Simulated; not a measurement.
# H2Sc, r2SCAN: a self-consistent calculation at fixed positions

Program: an electronic-structure code (development build), plane waves with its own PAW datasets. The cell is a crystal's, with a point defect. It was generated, and needn't be a real material.

## Input

Lengths are in Å, energies in eV and positions fractional. Keys for the starting density, mixing and convergence are left out.

```yaml
crystal:
  lattice:
    - [0.001983, 2.425119, 2.420992]
    - [2.424628, -0.003786, 2.426761]
    - [2.421746, 2.428006, -0.000904]
  atoms:
    - { symbol: H, position: [0.015349, 0.10836, 0.952937] }
    - { symbol: Sc, position: [0.286904, 0.280643, 0.211174] }
    - { symbol: H, position: [0.687894, 0.708, 0.872463] }
kpoints:
  mp_grid: { grid: [6, 6, 6], shift: [0.5, 0.0, 0.5] }
magnetization:
  spin_polarized: false
scf:
  occupations: { method: fermi_dirac }
  lower_state_search: "off"
hamiltonian:
  pseudopotentials: { kind: paw }
  xc: r2scan
basis:
  ecutwfc: 500
```

## Result

- Free energy: -2173.4694 eV per cell, -724.4898 eV per atom (its zero depends on the PAW datasets)
- Energy extrapolated to zero smearing: -2173.4404 eV per cell
- Valence electrons: 13
- k-points at the start of the run: 108
- Spin: not polarised

Electrons near each atom are the smooth valence density's integral over a sphere (radii in Å: H 0.66, Sc 1.40). The spheres may overlap, only waves up to 11 Å⁻¹ are summed, and the values aren't ionic charges.

| Atom | Electrons |
|---|---|
| H 1 | 0.71 |
| Sc 2 | 9.54 |
| H 3 | 0.63 |

Long-wave Fourier components of the smooth valence density, as its integral over the cell times exp(-iG·r), in electrons:

| h k l | d, Å | Re | Im |
|---|---|---|---|
| 0 1 0 | 2.805 | -0.79 | -5.61 |
| 0 0 1 | 2.800 | 2.57 | -5.12 |
| 1 1 1 | 2.799 | 1.57 | 4.83 |
| 1 0 0 | 2.796 | -0.98 | -5.17 |
| 1 0 1 | 2.428 | -5.06 | 0.28 |
| 1 1 0 | 2.424 | -4.67 | 1.30 |
| 0 1 1 | 2.422 | -5.02 | -0.19 |
| 0 1 -1 | 1.718 | 3.31 | -1.40 |
| 1 -1 0 | 1.715 | 3.89 | 0.14 |
| 1 2 1 | 1.715 | 3.48 | -1.47 |
| 1 1 2 | 1.715 | 3.78 | -0.11 |
| 2 1 1 | 1.713 | 3.57 | -1.39 |
| 1 0 -1 | 1.712 | 3.31 | -1.31 |
| 1 -1 1 | 1.465 | 0.75 | -1.84 |

This state isn't known to be the ground state.
